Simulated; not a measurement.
# Zn, r2SCAN: a self-consistent calculation at fixed positions

Program: an electronic-structure code (development build), plane waves with its own PAW datasets. The system is an isolated atom, molecule or cluster in a periodic box.

## Input

Lengths are in Å, energies in eV and positions fractional. Keys for the starting density, mixing and convergence are left out.

```yaml
crystal:
  lattice:
    - [8.339723, 0.0, 0.0]
    - [0.0, 8.820776, 0.0]
    - [0.0, 0.0, 9.786741]
  atoms:
    - { symbol: Zn, position: [0.416159, 0.33652, 0.653134] }
kpoints:
  mp_grid: { grid: [1, 1, 1], shift: [0.0, 0.0, 0.0] }
magnetization:
  spin_polarized: false
scf:
  occupations: { method: gaussian, width: 0.0261 }
  lower_state_search: "off"
hamiltonian:
  pseudopotentials: { kind: paw }
  xc: r2scan
basis:
  ecutwfc: 500
```

## Result

- Free energy: -3324.2052 eV per cell, -3324.2052 eV per atom (its zero depends on the PAW datasets)
- Energy extrapolated to zero smearing: -3324.2052 eV per cell
- Valence electrons: 12
- k-points at the start of the run: 1
- Spin: not polarised

Electrons near each atom are the smooth valence density's integral over a sphere (radii in Å: Zn 1.40). The spheres may overlap, only waves up to 11 Å⁻¹ are summed, and the values aren't ionic charges.

| Atom | Electrons |
|---|---|
| Zn 1 | 10.83 |

Long-wave Fourier components of the smooth valence density, as its integral over the cell times exp(-iG·r), in electrons:

| h k l | d, Å | Re | Im |
|---|---|---|---|
| 0 0 1 | 9.787 | -6.57 | 9.44 |
| 0 1 0 | 8.821 | -5.89 | -9.74 |
| 1 0 0 | 8.340 | -9.79 | -5.69 |
| 0 1 1 | 6.552 | 10.9 | 0.71 |
| 0 1 -1 | 6.552 | -4.45 | 10.0 |
| 1 0 1 | 6.348 | 9.87 | -4.59 |
| 1 0 -1 | 6.348 | 0.89 | 10.8 |
| 1 1 0 | 6.060 | 0.18 | 10.8 |
| 1 -1 0 | 6.060 | 9.47 | -5.18 |
| 1 1 1 | 5.152 | -8.64 | -5.81 |
| 1 1 -1 | 5.152 | 8.44 | -6.10 |
| 1 -1 1 | 5.152 | -1.12 | 10.3 |
| 1 -1 -1 | 5.152 | -9.32 | -4.64 |
| 0 0 2 | 4.893 | -3.56 | -9.64 |

This state isn't known to be the ground state.
